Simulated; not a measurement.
# Yb8Ge4, PBE: a self-consistent calculation at fixed positions

Program: an electronic-structure code (development build), plane waves with its own PAW datasets. The cell is a known structure type with other elements put in, then strained and with its atoms displaced. It was generated, and needn't be a real material.

## Input

Lengths are in Å, energies in eV and positions fractional. Keys for the starting density, mixing and convergence are left out.

```yaml
crystal:
  lattice:
    - [6.45655, 0.008101, -0.071957]
    - [0.006064, 4.683761, 0.189739]
    - [-0.099609, 0.35088, 9.234013]
  atoms:
    - { symbol: Yb, position: [0.179147, 0.253114, 0.068568] }
    - { symbol: Yb, position: [0.349161, 0.75078, 0.589287] }
    - { symbol: Yb, position: [0.678849, 0.230581, 0.439168] }
    - { symbol: Yb, position: [0.80703, 0.755464, 0.93625] }
    - { symbol: Ge, position: [0.240366, 0.225759, 0.39616] }
    - { symbol: Ge, position: [0.280839, 0.743998, 0.893031] }
    - { symbol: Ge, position: [0.744438, 0.263001, 0.096772] }
    - { symbol: Ge, position: [0.811196, 0.735471, 0.603748] }
    - { symbol: Yb, position: [0.021343, 0.226318, 0.698612] }
    - { symbol: Yb, position: [0.468111, 0.747532, 0.206935] }
    - { symbol: Yb, position: [0.553136, 0.264725, 0.799786] }
    - { symbol: Yb, position: [0.970108, 0.758315, 0.311821] }
kpoints:
  mp_grid: { grid: [3, 4, 2], shift: [0.0, 0.0, 0.5] }
magnetization:
  spin_polarized: false
scf:
  occupations: { method: fermi_dirac }
  lower_state_search: "off"
hamiltonian:
  pseudopotentials: { kind: paw }
  xc: pbe
basis:
  ecutwfc: 420
```

## Result

- Free energy: -127545.9050 eV per cell, -10628.8254 eV per atom (its zero depends on the PAW datasets)
- Energy extrapolated to zero smearing: -127545.6207 eV per cell
- Valence electrons: 248
- k-points at the start of the run: 12
- Spin: not polarised

Electrons near each atom are the smooth valence density's integral over a sphere (radii in Å: Yb 1.40, Ge 1.40). The spheres may overlap, only waves up to 11 Å⁻¹ are summed, and the values aren't ionic charges.

| Atom | Electrons |
|---|---|
| Yb 1 | 22.15 |
| Yb 2 | 22.14 |
| Yb 3 | 22.18 |
| Yb 4 | 22.20 |
| Ge 5 | 13.04 |
| Ge 6 | 13.04 |
| Ge 7 | 13.08 |
| Ge 8 | 13.13 |
| Yb 9 | 22.16 |
| Yb 10 | 22.11 |
| Yb 11 | 22.18 |
| Yb 12 | 22.12 |

Long-wave Fourier components of the smooth valence density, as its integral over the cell times exp(-iG·r), in electrons:

| h k l | d, Å | Re | Im |
|---|---|---|---|
| 0 0 1 | 9.210 | -1.32 | 3.94 |
| 1 0 0 | 6.455 | -1.36 | 5.96 |
| 1 0 -1 | 5.342 | 4.77 | 0.83 |
| 1 0 1 | 5.232 | -2.31 | -1.78 |
| 0 1 0 | 4.673 | 4.00 | 0.54 |
| 0 0 2 | 4.605 | -0.42 | -1.15 |
| 0 1 1 | 4.306 | 6.84 | -2.30 |
| 0 1 -1 | 4.042 | -17.8 | 0.64 |
| 1 1 0 | 3.792 | 6.58 | -4.24 |
| 1 0 -2 | 3.789 | 20.3 | 7.15 |
| 1 -1 0 | 3.779 | 2.30 | 2.43 |
| 1 0 2 | 3.711 | -16.2 | 4.21 |
| 1 -1 -1 | 3.594 | 21.2 | 7.39 |
| 1 1 1 | 3.571 | -17.0 | 5.44 |

This state isn't known to be the ground state.
